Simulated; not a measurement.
# Bi4Fe4O12, PBE: a self-consistent calculation at fixed positions

Program: an electronic-structure code (development build), plane waves with its own PAW datasets. The cell matches entry 4336776 of the Crystallography Open Database, at 0.965 times its volume per atom.

## Input

Lengths are in Å, energies in eV and positions fractional. Keys for the starting density, mixing and convergence are left out.

```yaml
crystal:
  lattice:
    - [2.75280145, -1.58933778, 9.11393709]
    - [-2.75280145, 1.58932789, 4.55696854]
    - [2.75280145, 4.76799357, 0.0]
  atoms:
    - { symbol: Bi, position: [0.0, 0.0, 0.0] }
    - { symbol: Bi, position: [0.5, 0.0, 0.5] }
    - { symbol: Bi, position: [0.0, 0.5, 0.5] }
    - { symbol: Bi, position: [0.5, 0.5, 0.0] }
    - { symbol: Fe, position: [0.2205, 0.2205, 0.0] }
    - { symbol: Fe, position: [0.7205, 0.2205, 0.5] }
    - { symbol: Fe, position: [0.2205, 0.7205, 0.5] }
    - { symbol: Fe, position: [0.7205, 0.7205, 0.0] }
    - { symbol: O, position: [0.1652, 0.5244, 0.2322] }
    - { symbol: O, position: [0.6652, 0.5244, 0.7322] }
    - { symbol: O, position: [0.2287, 0.3974, 0.7043] }
    - { symbol: O, position: [0.7287, 0.3974, 0.2043] }
    - { symbol: O, position: [0.4609, 0.933, 0.0635] }
    - { symbol: O, position: [0.9609, 0.933, 0.5635] }
    - { symbol: O, position: [0.1652, 0.0244, 0.2678] }
    - { symbol: O, position: [0.6652, 0.0244, 0.7678] }
    - { symbol: O, position: [0.2287, 0.8974, 0.7957] }
    - { symbol: O, position: [0.7287, 0.8974, 0.2957] }
    - { symbol: O, position: [0.4609, 0.433, 0.4365] }
    - { symbol: O, position: [0.9609, 0.433, 0.9365] }
kpoints:
  mp_grid: { grid: [3, 4, 3], shift: [0.5, 0.5, 0.5] }
magnetization:
  spin_polarized: true
scf:
  occupations: { method: fermi_dirac, width: 0.1076 }
hamiltonian:
  pseudopotentials: { kind: paw }
  xc: pbe
basis:
  ecutwfc: 420
```

## Result

- Free energy: -74311.4123 eV per cell, -3715.5706 eV per atom (its zero depends on the PAW datasets)
- Energy extrapolated to zero smearing: -74311.3956 eV per cell
- Valence electrons: 196
- k-points at the start of the run: 18 (the crystal's symmetry wasn't imposed)
- Spin: collinear
- Total spin moment of the cell: about 0.0 μB

Electrons near each atom are the smooth valence density's integral over a sphere (radii in Å: Bi 1.40, Fe 1.40, O 0.95). The spheres may overlap, only waves up to 11 Å⁻¹ are summed, and the values aren't ionic charges. The spin moments are the program's own, from other spheres that don't overlap.

| Atom | Electrons | Spin moment, μB |
|---|---|---|
| Bi 1 | 12.73 | 0.00 |
| Bi 2 | 12.73 | 0.00 |
| Bi 3 | 12.73 | 0.00 |
| Bi 4 | 12.73 | 0.00 |
| Fe 5 | 16.15 | 3.39 |
| Fe 6 | 16.15 | 3.39 |
| Fe 7 | 16.15 | -3.39 |
| Fe 8 | 16.15 | -3.39 |
| O 9 | 5.70 | 0.06 |
| O 10 | 5.70 | 0.06 |
| O 11 | 5.70 | 0.06 |
| O 12 | 5.70 | 0.06 |
| O 13 | 5.70 | 0.06 |
| O 14 | 5.70 | 0.06 |
| O 15 | 5.70 | -0.06 |
| O 16 | 5.70 | -0.06 |
| O 17 | 5.70 | -0.06 |
| O 18 | 5.70 | -0.06 |
| O 19 | 5.70 | -0.06 |
| O 20 | 5.70 | -0.06 |

Long-wave Fourier components of the smooth valence density, as its integral over the cell times exp(-iG·r), in electrons:

| h k l | d, Å | Re | Im |
|---|---|---|---|
| 2 0 0 | 3.911 | -19.6 | -31.9 |
| 1 1 -1 | 3.911 | -19.6 | -31.9 |
| 1 1 1 | 3.911 | -19.6 | -31.9 |
| 3 1 -1 | 2.778 | 52.0 | 17.1 |
| 3 1 1 | 2.778 | 52.0 | 17.1 |
| 2 2 0 | 2.778 | 52.0 | 17.1 |
| 0 0 2 | 2.753 | 52.4 | 0.00 |
| 1 -1 -1 | 2.753 | 52.4 | 0.00 |
| 1 -1 1 | 2.753 | 52.4 | 0.00 |
| 2 1 -2 | 2.356 | -17.4 | 13.3 |
| 3 0 -1 | 2.356 | 17.4 | -13.3 |
| 3 0 1 | 2.356 | -17.4 | 13.3 |
| 1 2 -1 | 2.356 | 17.4 | -13.3 |
| 2 1 2 | 2.356 | 17.4 | -13.3 |

This state isn't known to be the ground state.
